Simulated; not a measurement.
# Ni2O4H4, PBE +U: a self-consistent calculation at fixed positions

Program: an electronic-structure code (development build), plane waves with its own PAW datasets. The cell is a known structure type with other elements put in, at an estimated volume. It was generated, and needn't be a real material.

## Input

Lengths are in Å, energies in eV and positions fractional. Keys for the starting density, mixing and convergence are left out.

```yaml
crystal:
  lattice:
    - [4.818607, 0.0, 0.0]
    - [0.0, 4.273618, 0.0]
    - [0.0, 0.0, 2.928711]
  atoms:
    - { symbol: Ni, position: [0.0, 0.0, 0.0] }
    - { symbol: Ni, position: [0.5, 0.5, 0.5] }
    - { symbol: O, position: [0.353, 0.243, 0.0] }
    - { symbol: O, position: [0.647, 0.757, 0.0] }
    - { symbol: O, position: [0.853, 0.257, 0.5] }
    - { symbol: O, position: [0.147, 0.743, 0.5] }
    - { symbol: H, position: [0.5219, 0.0415, 0.0] }
    - { symbol: H, position: [0.4781, 0.9585, 0.0] }
    - { symbol: H, position: [0.0219, 0.4585, 0.5] }
    - { symbol: H, position: [0.9781, 0.5415, 0.5] }
kpoints:
  mp_grid: { grid: [4, 4, 6], shift: [0.5, 0.0, 0.5] }
magnetization:
  spin_polarized: true
scf:
  occupations: { method: fermi_dirac, width: 0.1351 }
hamiltonian:
  pseudopotentials: { kind: paw }
  xc: pbe
  hubbard:
    projectors: atomic
    sites: [{ species: Ni, l: d, u_eff: 6.42 }]
    double_counting: amf
basis:
  ecutwfc: 420
```

## Result

- Free energy: -13994.7046 eV per cell, -1399.4705 eV per atom (its zero depends on the PAW datasets)
- Energy extrapolated to zero smearing: -13994.7046 eV per cell
- Valence electrons: 64
- k-points at the start of the run: 18
- Spin: collinear, with every site's spin moment under 0.01 μB

Electrons near each atom are the smooth valence density's integral over a sphere (radii in Å: Ni 1.38, O 0.95, H 0.66). The spheres may overlap, only waves up to 11 Å⁻¹ are summed, and the values aren't ionic charges.

| Atom | Electrons |
|---|---|
| Ni 1 | 18.24 |
| Ni 2 | 18.24 |
| O 3 | 5.84 |
| O 4 | 5.84 |
| O 5 | 5.84 |
| O 6 | 5.84 |
| H 7 | 1.30 |
| H 8 | 1.30 |
| H 9 | 1.30 |
| H 10 | 1.30 |

Long-wave Fourier components of the smooth valence density, as its integral over the cell times exp(-iG·r), in electrons:

| h k l | d, Å | Re | Im |
|---|---|---|---|
| 1 1 0 | 3.197 | 24.8 | 0.00 |
| 1 -1 0 | 3.197 | 24.8 | 0.00 |
| 1 0 1 | 2.503 | 13.0 | 0.00 |
| 1 0 -1 | 2.503 | 13.0 | 0.00 |
| 0 1 1 | 2.416 | 26.6 | 0.00 |
| 0 1 -1 | 2.416 | 26.6 | 0.00 |
| 2 0 0 | 2.409 | 21.7 | 0.00 |
| 1 1 1 | 2.160 | -10.5 | 0.00 |
| 1 1 -1 | 2.160 | -10.5 | 0.00 |
| 1 -1 1 | 2.160 | 10.5 | 0.00 |
| 1 -1 -1 | 2.160 | 10.5 | 0.00 |
| 0 2 0 | 2.137 | 10.2 | 0.00 |
| 2 1 0 | 2.099 | 12.4 | 0.00 |
| 2 -1 0 | 2.099 | -12.4 | 0.00 |

This state isn't known to be the ground state.
